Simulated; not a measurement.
# CdF2O2H2, PBE0: a self-consistent calculation at fixed positions

Program: an electronic-structure code (development build), plane waves with its own PAW datasets. The system is an isolated atom, molecule or cluster in a periodic box.

## Input

Lengths are in Å, energies in eV and positions fractional. Keys for the starting density, mixing and convergence are left out.

```yaml
crystal:
  lattice:
    - [12.581192, 0.0, 0.0]
    - [0.0, 12.581192, 0.0]
    - [0.0, 0.0, 12.581192]
  atoms:
    - { symbol: Cd, position: [0.5, 0.5, 0.5] }
    - { symbol: F, position: [0.583782563, 0.583782563, 0.583782563] }
    - { symbol: F, position: [0.583782563, 0.416217437, 0.416217437] }
    - { symbol: O, position: [0.411191096, 0.588808904, 0.411191096] }
    - { symbol: H, position: [0.363821015, 0.636178985, 0.449486622] }
    - { symbol: O, position: [0.411191096, 0.411191096, 0.588808904] }
    - { symbol: H, position: [0.42093142, 0.42093142, 0.664734187] }
kpoints:
  mp_grid: { grid: [1, 1, 1], shift: [0, 0, 0] }
magnetization:
  spin_polarized: false
scf:
  occupations: { method: fermi_dirac }
hamiltonian:
  pseudopotentials: { kind: paw }
  xc: pbe0
total_charge: 1
basis:
  ecutwfc: 420
```

## Result

- Free energy: -11020.1761 eV per cell, -1574.3109 eV per atom (its zero depends on the PAW datasets)
- Valence electrons: 47
- k-points at the start of the run: 1
- Spin: not polarised

Electrons near each atom are the smooth valence density's integral over a sphere (radii in Å: Cd 1.40, F 0.96, O 0.95, H 0.66). The spheres may overlap, only waves up to 11 Å⁻¹ are summed, and the values aren't ionic charges.

| Atom | Electrons |
|---|---|
| Cd 1 | 19.72 |
| F 2 | 6.63 |
| F 3 | 6.64 |
| O 4 | 5.63 |
| H 5 | 1.02 |
| O 6 | 5.63 |
| H 7 | 1.02 |

Long-wave Fourier components of the smooth valence density, as its integral over the cell times exp(-iG·r), in electrons:

| h k l | d, Å | Re | Im |
|---|---|---|---|
| 0 0 1 | 12.581 | -42.0 | 0.34 |
| 0 1 0 | 12.581 | -42.0 | 0.18 |
| 1 0 0 | 12.581 | -42.0 | -0.11 |
| 0 1 1 | 8.896 | 38.0 | -0.63 |
| 0 1 -1 | 8.896 | 37.6 | 0.05 |
| 1 0 1 | 8.896 | 37.9 | -0.42 |
| 1 0 -1 | 8.896 | 37.7 | 0.26 |
| 1 1 0 | 8.896 | 38.1 | -0.17 |
| 1 -1 0 | 8.896 | 37.6 | -0.02 |
| 1 1 1 | 7.264 | -34.7 | -2.92 |
| 1 1 -1 | 7.264 | -34.3 | 3.72 |
| 1 -1 1 | 7.264 | -34.0 | 4.04 |
| 1 -1 -1 | 7.264 | -33.9 | -3.91 |
| 0 0 2 | 6.291 | 29.3 | -0.20 |

This state isn't known to be the ground state.
